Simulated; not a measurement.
# B2GdRh3, PBE: a self-consistent calculation at fixed positions

Program: an electronic-structure code (development build), plane waves with its own PAW datasets. The cell is strained, with displaced atoms. It was generated, and needn't be a real material.

## Input

Lengths are in Å, energies in eV and positions fractional. Keys for the starting density, mixing and convergence are left out.

```yaml
crystal:
  lattice:
    - [5.502124, -0.020332, -0.026693]
    - [-2.76867, 4.763279, -0.021413]
    - [-0.015375, -0.023118, 3.200407]
  atoms:
    - { symbol: B, position: [0.338031, 0.668055, 0.993851] }
    - { symbol: B, position: [0.666606, 0.333062, 0.002077] }
    - { symbol: Gd, position: [0.99092, 0.002085, 0.990122] }
    - { symbol: Rh, position: [0.494253, 0.999867, 0.501174] }
    - { symbol: Rh, position: [0.491366, 0.495967, 0.497064] }
    - { symbol: Rh, position: [0.993932, 0.495953, 0.499631] }
kpoints:
  mp_grid: { grid: [4, 4, 6], shift: [0.5, 0.0, 0.5] }
magnetization:
  spin_polarized: false
scf:
  occupations: { method: fermi_dirac }
  lower_state_search: "off"
hamiltonian:
  pseudopotentials: { kind: paw }
  xc: pbe
basis:
  ecutwfc: 420
```

## Result

- Free energy: -28849.6444 eV per cell, -4808.2741 eV per atom (its zero depends on the PAW datasets)
- Energy extrapolated to zero smearing: -28849.1952 eV per cell
- Valence electrons: 75
- k-points at the start of the run: 48
- Spin: not polarised

Electrons near each atom are the smooth valence density's integral over a sphere (radii in Å: B 1.15, Gd 1.40, Rh 1.40). The spheres may overlap, only waves up to 11 Å⁻¹ are summed, and the values aren't ionic charges.

| Atom | Electrons |
|---|---|
| B 1 | 2.85 |
| B 2 | 2.86 |
| Gd 3 | 15.87 |
| Rh 4 | 16.50 |
| Rh 5 | 16.49 |
| Rh 6 | 16.49 |

Long-wave Fourier components of the smooth valence density, as its integral over the cell times exp(-iG·r), in electrons:

| h k l | d, Å | Re | Im |
|---|---|---|---|
| 1 -1 0 | 4.777 | -2.07 | 0.75 |
| 0 1 0 | 4.753 | -2.05 | -0.88 |
| 1 0 0 | 4.746 | -2.13 | 0.11 |
| 0 0 1 | 3.200 | -19.7 | 0.58 |
| 1 -2 0 | 2.755 | 1.92 | 0.28 |
| 2 -1 0 | 2.751 | 1.89 | 0.52 |
| 1 1 0 | 2.737 | 1.91 | 0.15 |
| 1 0 -1 | 2.673 | 17.9 | 0.40 |
| 0 1 -1 | 2.672 | 18.0 | -0.49 |
| 1 -1 -1 | 2.660 | 18.0 | 0.51 |
| 1 -1 1 | 2.657 | 17.8 | 1.19 |
| 0 1 1 | 2.637 | 17.7 | 1.19 |
| 1 0 1 | 2.634 | 17.7 | 1.68 |
| 2 -2 0 | 2.389 | 32.7 | 2.50 |

This state isn't known to be the ground state.
